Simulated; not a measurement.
# MnO6MoBa2, r2SCAN: a self-consistent calculation at fixed positions

Program: an electronic-structure code (development build), plane waves with its own PAW datasets. The cell matches entry 1533568 of the Crystallography Open Database, at 1.014 times its volume per atom.

## Input

Lengths are in Å, energies in eV and positions fractional. Keys for the starting density, mixing and convergence are left out.

```yaml
crystal:
  lattice:
    - [0.0, 4.10341814, 4.10341814]
    - [4.10341814, 0.0, 4.10341814]
    - [4.10341814, 4.10341814, 0.0]
  atoms:
    - { symbol: Mn, position: [0.0, 0.0, 0.0] }
    - { symbol: O, position: [0.7357, 0.2643, 0.2643] }
    - { symbol: O, position: [0.2643, 0.7357, 0.2643] }
    - { symbol: O, position: [0.2643, 0.7357, 0.7357] }
    - { symbol: O, position: [0.7357, 0.2643, 0.7357] }
    - { symbol: O, position: [0.2643, 0.2643, 0.7357] }
    - { symbol: O, position: [0.7357, 0.7357, 0.2643] }
    - { symbol: Mo, position: [0.5, 0.5, 0.5] }
    - { symbol: Ba, position: [0.25, 0.25, 0.25] }
    - { symbol: Ba, position: [0.75, 0.75, 0.75] }
kpoints:
  mp_grid: { grid: [4, 4, 4], shift: [0.0, 0.0, 0.0] }
magnetization:
  spin_polarized: false
scf:
  occupations: { method: fermi_dirac, width: 0.0252 }
  lower_state_search: "off"
hamiltonian:
  pseudopotentials: { kind: paw }
  xc: r2scan
basis:
  ecutwfc: 500
```

## Result

- Free energy: -24220.4660 eV per cell, -2422.0466 eV per atom (its zero depends on the PAW datasets)
- Energy extrapolated to zero smearing: -24220.4524 eV per cell
- Valence electrons: 85
- k-points at the start of the run: 8
- Spin: not polarised

Electrons near each atom are the smooth valence density's integral over a sphere (radii in Å: Mn 1.40, O 0.95, Mo 1.40, Ba 1.40). The spheres may overlap, only waves up to 11 Å⁻¹ are summed, and the values aren't ionic charges.

| Atom | Electrons |
|---|---|
| Mn 1 | 14.25 |
| O 2 | 5.72 |
| O 3 | 5.72 |
| O 4 | 5.72 |
| O 5 | 5.72 |
| O 6 | 5.72 |
| O 7 | 5.72 |
| Mo 8 | 13.60 |
| Ba 9 | 7.37 |
| Ba 10 | 7.37 |

Long-wave Fourier components of the smooth valence density, as its integral over the cell times exp(-iG·r), in electrons:

| h k l | d, Å | Re | Im |
|---|---|---|---|
| 0 0 1 | 4.738 | -0.79 | 0.00 |
| 0 1 0 | 4.738 | -0.79 | 0.00 |
| 1 0 0 | 4.738 | -0.79 | 0.00 |
| 1 1 1 | 4.738 | -0.79 | 0.00 |
| 0 1 1 | 4.103 | 21.5 | 0.00 |
| 1 0 1 | 4.103 | 21.5 | 0.00 |
| 1 1 0 | 4.103 | 21.5 | 0.00 |
| 0 1 -1 | 2.902 | 15.1 | 0.00 |
| 1 0 -1 | 2.902 | 15.1 | 0.00 |
| 1 1 2 | 2.902 | 15.1 | 0.00 |
| 1 2 1 | 2.902 | 15.1 | 0.00 |
| 1 -1 0 | 2.902 | 15.1 | 0.00 |
| 2 1 1 | 2.902 | 15.1 | 0.00 |
| 0 1 2 | 2.474 | 3.78 | 0.00 |

This state isn't known to be the ground state.
